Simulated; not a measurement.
# As4La2Ni4, PBE: a self-consistent calculation at fixed positions

Program: an electronic-structure code (development build), plane waves with its own PAW datasets. The cell is a known structure type with other elements put in, then strained and with its atoms displaced. It was generated, and needn't be a real material.

## Input

Lengths are in Å, energies in eV and positions fractional. Keys for the starting density, mixing and convergence are left out.

```yaml
crystal:
  lattice:
    - [3.964399, -0.002168, 0.000785]
    - [-0.002168, 3.969201, -0.001448]
    - [0.001912, -0.003527, 9.675766]
  atoms:
    - { symbol: As, position: [0.722495, 0.313567, 0.525701] }
    - { symbol: As, position: [0.213926, 0.747746, 0.481155] }
    - { symbol: As, position: [0.209882, 0.155259, 0.851012] }
    - { symbol: As, position: [0.732833, 0.746237, 0.11654] }
    - { symbol: La, position: [0.327452, 0.297811, 0.237649] }
    - { symbol: La, position: [0.727947, 0.741159, 0.763643] }
    - { symbol: Ni, position: [0.735349, 0.309278, 0.008239] }
    - { symbol: Ni, position: [0.239809, 0.769711, 0.994588] }
    - { symbol: Ni, position: [0.298226, 0.226672, 0.653418] }
    - { symbol: Ni, position: [0.776774, 0.765491, 0.341352] }
kpoints:
  mp_grid: { grid: [5, 5, 2], shift: [0.0, 0.5, 0.0] }
magnetization:
  spin_polarized: false
scf:
  occupations: { method: fermi_dirac }
  lower_state_search: "off"
hamiltonian:
  pseudopotentials: { kind: paw }
  xc: pbe
basis:
  ecutwfc: 420
```

## Result

- Free energy: -55286.2123 eV per cell, -5528.6212 eV per atom (its zero depends on the PAW datasets)
- Energy extrapolated to zero smearing: -55286.1383 eV per cell
- Valence electrons: 154
- k-points at the start of the run: 26
- Spin: not polarised

Electrons near each atom are the smooth valence density's integral over a sphere (radii in Å: As 1.40, La 1.40, Ni 1.38). The spheres may overlap, only waves up to 11 Å⁻¹ are summed, and the values aren't ionic charges.

| Atom | Electrons |
|---|---|
| As 1 | 14.49 |
| As 2 | 14.36 |
| As 3 | 15.22 |
| As 4 | 15.09 |
| La 5 | 8.51 |
| La 6 | 8.53 |
| Ni 7 | 18.24 |
| Ni 8 | 18.29 |
| Ni 9 | 18.65 |
| Ni 10 | 18.19 |

Long-wave Fourier components of the smooth valence density, as its integral over the cell times exp(-iG·r), in electrons:

| h k l | d, Å | Re | Im |
|---|---|---|---|
| 0 0 1 | 9.676 | 7.90 | 1.94 |
| 0 0 2 | 4.838 | 27.2 | -2.39 |
| 0 1 0 | 3.969 | -0.50 | 4.23 |
| 1 0 0 | 3.964 | -3.82 | 1.54 |
| 0 1 -1 | 3.673 | -28.5 | -3.62 |
| 0 1 1 | 3.671 | 33.0 | 10.1 |
| 1 0 1 | 3.669 | 29.0 | 0.63 |
| 1 0 -1 | 3.668 | -27.6 | 3.30 |
| 0 0 3 | 3.225 | 18.1 | -3.28 |
| 0 1 -2 | 3.070 | 7.36 | -2.67 |
| 0 1 2 | 3.067 | -24.8 | 11.5 |
| 1 0 2 | 3.067 | 3.77 | 13.4 |
| 1 0 -2 | 3.066 | 0.92 | -8.66 |
| 1 -1 0 | 2.807 | 8.45 | -25.2 |

This state isn't known to be the ground state.
